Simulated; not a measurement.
# F6PdZn, RPBE: a self-consistent calculation at fixed positions

Program: an electronic-structure code (development build), plane waves with its own PAW datasets. The cell is strained, with displaced atoms. It was generated, and needn't be a real material.

## Input

Lengths are in Å, energies in eV and positions fractional. Keys for the starting density, mixing and convergence are left out.

```yaml
crystal:
  lattice:
    - [2.485163, 4.304565, -0.0439]
    - [-2.472924, 4.297499, -0.009706]
    - [-0.035602, -2.895886, 4.529216]
  atoms:
    - { symbol: F, position: [0.242147, 0.572876, 0.740227] }
    - { symbol: F, position: [0.909856, 0.243936, 0.783462] }
    - { symbol: F, position: [0.626912, 0.899017, 0.767747] }
    - { symbol: F, position: [0.752494, 0.386718, 0.227482] }
    - { symbol: F, position: [0.108131, 0.706144, 0.204209] }
    - { symbol: F, position: [0.389006, 0.06958, 0.226758] }
    - { symbol: Pd, position: [0.005279, 0.939269, 0.972826] }
    - { symbol: Zn, position: [0.487959, 0.516744, 0.474338] }
kpoints:
  mp_grid: { grid: [5, 5, 4], shift: [0.0, 0.5, 0.0] }
magnetization:
  spin_polarized: false
scf:
  occupations: { method: fermi_dirac }
  lower_state_search: "off"
hamiltonian:
  pseudopotentials: { kind: paw }
  xc: rpbe
basis:
  ecutwfc: 420
```

## Result

- Free energy: -15162.6050 eV per cell, -1895.3256 eV per atom (its zero depends on the PAW datasets)
- Energy extrapolated to zero smearing: -15162.6049 eV per cell
- Valence electrons: 72
- k-points at the start of the run: 51
- Spin: not polarised

Electrons near each atom are the smooth valence density's integral over a sphere (radii in Å: F 0.96, Pd 1.40, Zn 1.40). The spheres may overlap, only waves up to 11 Å⁻¹ are summed, and the values aren't ionic charges.

| Atom | Electrons |
|---|---|
| F 1 | 6.73 |
| F 2 | 6.69 |
| F 3 | 6.86 |
| F 4 | 6.67 |
| F 5 | 6.82 |
| F 6 | 6.70 |
| Pd 7 | 18.60 |
| Zn 8 | 11.54 |

Long-wave Fourier components of the smooth valence density, as its integral over the cell times exp(-iG·r), in electrons:

| h k l | d, Å | Re | Im |
|---|---|---|---|
| 0 0 1 | 4.511 | 9.59 | 0.96 |
| 1 1 -1 | 4.114 | 6.90 | 4.07 |
| 0 1 0 | 4.096 | 2.12 | 5.48 |
| 1 0 0 | 4.077 | 5.50 | -1.25 |
| 1 0 -1 | 3.660 | 25.7 | -3.77 |
| 0 1 -1 | 3.614 | 22.9 | -0.35 |
| 1 1 0 | 3.609 | 21.2 | 4.91 |
| 1 1 -2 | 2.675 | 14.6 | -2.44 |
| 0 1 1 | 2.664 | 16.1 | 5.87 |
| 1 0 1 | 2.636 | 16.2 | 4.73 |
| 2 1 -1 | 2.485 | 3.58 | 0.38 |
| 1 2 -1 | 2.479 | 1.24 | 0.34 |
| 1 -1 0 | 2.479 | 1.60 | -0.12 |
| 1 0 -2 | 2.310 | 4.35 | -1.44 |

This state isn't known to be the ground state.
